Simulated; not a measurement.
# Os2Sb4, a composed functional: a self-consistent calculation at fixed positions

Program: an electronic-structure code (development build), plane waves with its own PAW datasets. The cell is a known structure type with other elements put in, then strained and with its atoms displaced. It was generated, and needn't be a real material.

## Input

Lengths are in Å, energies in eV and positions fractional. Keys for the starting density, mixing and convergence are left out.

```yaml
crystal:
  lattice:
    - [5.87639, -0.107, -0.045875]
    - [-0.119997, 6.701343, -0.050338]
    - [-0.024505, -0.023976, 3.065604]
  atoms:
    - { symbol: Os, position: [0.999519, 0.006957, 0.007163] }
    - { symbol: Os, position: [0.501684, 0.50216, 0.482955] }
    - { symbol: Sb, position: [0.184763, 0.369301, 0.001419] }
    - { symbol: Sb, position: [0.811371, 0.636869, 0.996872] }
    - { symbol: Sb, position: [0.679945, 0.140569, 0.513119] }
    - { symbol: Sb, position: [0.319741, 0.853489, 0.508009] }
kpoints:
  mp_grid: { grid: [3, 3, 6], shift: [0.5, 0.5, 0.0] }
magnetization:
  spin_polarized: false
scf:
  occupations: { method: gaussian, width: 0.0525 }
  lower_state_search: "off"
hamiltonian:
  pseudopotentials: { kind: paw }
  xc:
    exchange: { pbe: { weight: 1.0, kappa: 1.041, mu: 0.2796 } }
    correlation: lyp
basis:
  ecutwfc: 420
```

## Result

- Free energy: -49083.8570 eV per cell, -8180.6428 eV per atom (its zero depends on the PAW datasets)
- Energy extrapolated to zero smearing: -49083.8570 eV per cell
- Valence electrons: 92
- k-points at the start of the run: 28
- Spin: not polarised

Electrons near each atom are the smooth valence density's integral over a sphere (radii in Å: Os 1.40, Sb 1.40). The spheres may overlap, only waves up to 11 Å⁻¹ are summed, and the values aren't ionic charges.

| Atom | Electrons |
|---|---|
| Os 1 | 15.10 |
| Os 2 | 15.31 |
| Sb 3 | 13.48 |
| Sb 4 | 13.48 |
| Sb 5 | 13.41 |
| Sb 6 | 13.38 |

Long-wave Fourier components of the smooth valence density, as its integral over the cell times exp(-iG·r), in electrons:

| h k l | d, Å | Re | Im |
|---|---|---|---|
| 0 1 0 | 6.697 | -1.24 | 0.21 |
| 1 0 0 | 5.873 | -0.95 | 0.30 |
| 1 -1 0 | 4.497 | 12.2 | 1.32 |
| 1 1 0 | 4.338 | 12.9 | -0.44 |
| 0 2 0 | 3.349 | 13.7 | -1.26 |
| 0 0 1 | 3.065 | 0.08 | -0.14 |
| 1 -2 0 | 2.956 | -30.5 | 0.31 |
| 2 0 0 | 2.937 | -5.49 | -0.44 |
| 1 2 0 | 2.865 | 31.5 | -0.15 |
| 0 1 -1 | 2.804 | -4.64 | -1.66 |
| 0 1 1 | 2.771 | -4.63 | 0.69 |
| 1 0 -1 | 2.736 | 30.5 | -0.06 |
| 2 -1 0 | 2.726 | 19.7 | 1.13 |
| 1 0 1 | 2.699 | 29.2 | 0.13 |

This state isn't known to be the ground state.
